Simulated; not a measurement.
# CaAu5, r2SCAN: a self-consistent calculation at fixed positions

Program: an electronic-structure code (development build), plane waves with its own PAW datasets. The cell is a crystal's, with a point defect. It was generated, and needn't be a real material.

## Input

Lengths are in Å, energies in eV and positions fractional. Keys for the starting density, mixing and convergence are left out.

```yaml
crystal:
  lattice:
    - [0.110156, 3.769053, 3.760592]
    - [3.946293, -0.0246, 3.895347]
    - [3.89012, 3.847635, 0.031573]
  atoms:
    - { symbol: Ca, position: [0.993621, 0.029893, 0.016816] }
    - { symbol: Au, position: [0.236933, 0.252966, 0.25253] }
    - { symbol: Au, position: [0.610296, 0.632357, 0.634402] }
    - { symbol: Au, position: [0.175902, 0.646698, 0.553332] }
    - { symbol: Au, position: [0.564278, 0.729362, 0.137128] }
    - { symbol: Au, position: [0.61931, 0.154265, 0.600407] }
kpoints:
  mp_grid: { grid: [4, 4, 4], shift: [0.5, 0.0, 0.0] }
magnetization:
  spin_polarized: false
scf:
  occupations: { method: fermi_dirac }
  lower_state_search: "off"
hamiltonian:
  pseudopotentials: { kind: paw }
  xc: r2scan
basis:
  ecutwfc: 500
```

## Result

- Free energy: -67638.7588 eV per cell, -11273.1265 eV per atom (its zero depends on the PAW datasets)
- Energy extrapolated to zero smearing: -67638.7195 eV per cell
- Valence electrons: 105
- k-points at the start of the run: 32
- Spin: not polarised

Electrons near each atom are the smooth valence density's integral over a sphere (radii in Å: Ca 1.40, Au 1.40). The spheres may overlap, only waves up to 11 Å⁻¹ are summed, and the values aren't ionic charges.

| Atom | Electrons |
|---|---|
| Ca 1 | 8.48 |
| Au 2 | 17.81 |
| Au 3 | 18.04 |
| Au 4 | 18.48 |
| Au 5 | 18.44 |
| Au 6 | 18.05 |

Long-wave Fourier components of the smooth valence density, as its integral over the cell times exp(-iG·r), in electrons:

| h k l | d, Å | Re | Im |
|---|---|---|---|
| 0 1 0 | 4.507 | -5.83 | 9.25 |
| 1 1 1 | 4.467 | -17.9 | -3.93 |
| 0 0 1 | 4.420 | -19.6 | -2.19 |
| 1 0 0 | 4.300 | -20.9 | -2.37 |
| 0 1 1 | 3.860 | 4.98 | -4.31 |
| 1 0 1 | 3.819 | -10.3 | -1.92 |
| 1 1 0 | 3.808 | -2.34 | -2.91 |
| 1 2 1 | 2.772 | 10.6 | -10.1 |
| 1 1 2 | 2.736 | 15.3 | 10.1 |
| 0 1 -1 | 2.735 | 16.4 | 3.21 |
| 1 -1 0 | 2.695 | 10.6 | 12.4 |
| 2 1 1 | 2.660 | 15.8 | 3.58 |
| 1 0 -1 | 2.654 | 19.1 | 4.73 |
| 1 2 2 | 2.355 | 5.08 | -29.5 |

This state isn't known to be the ground state.
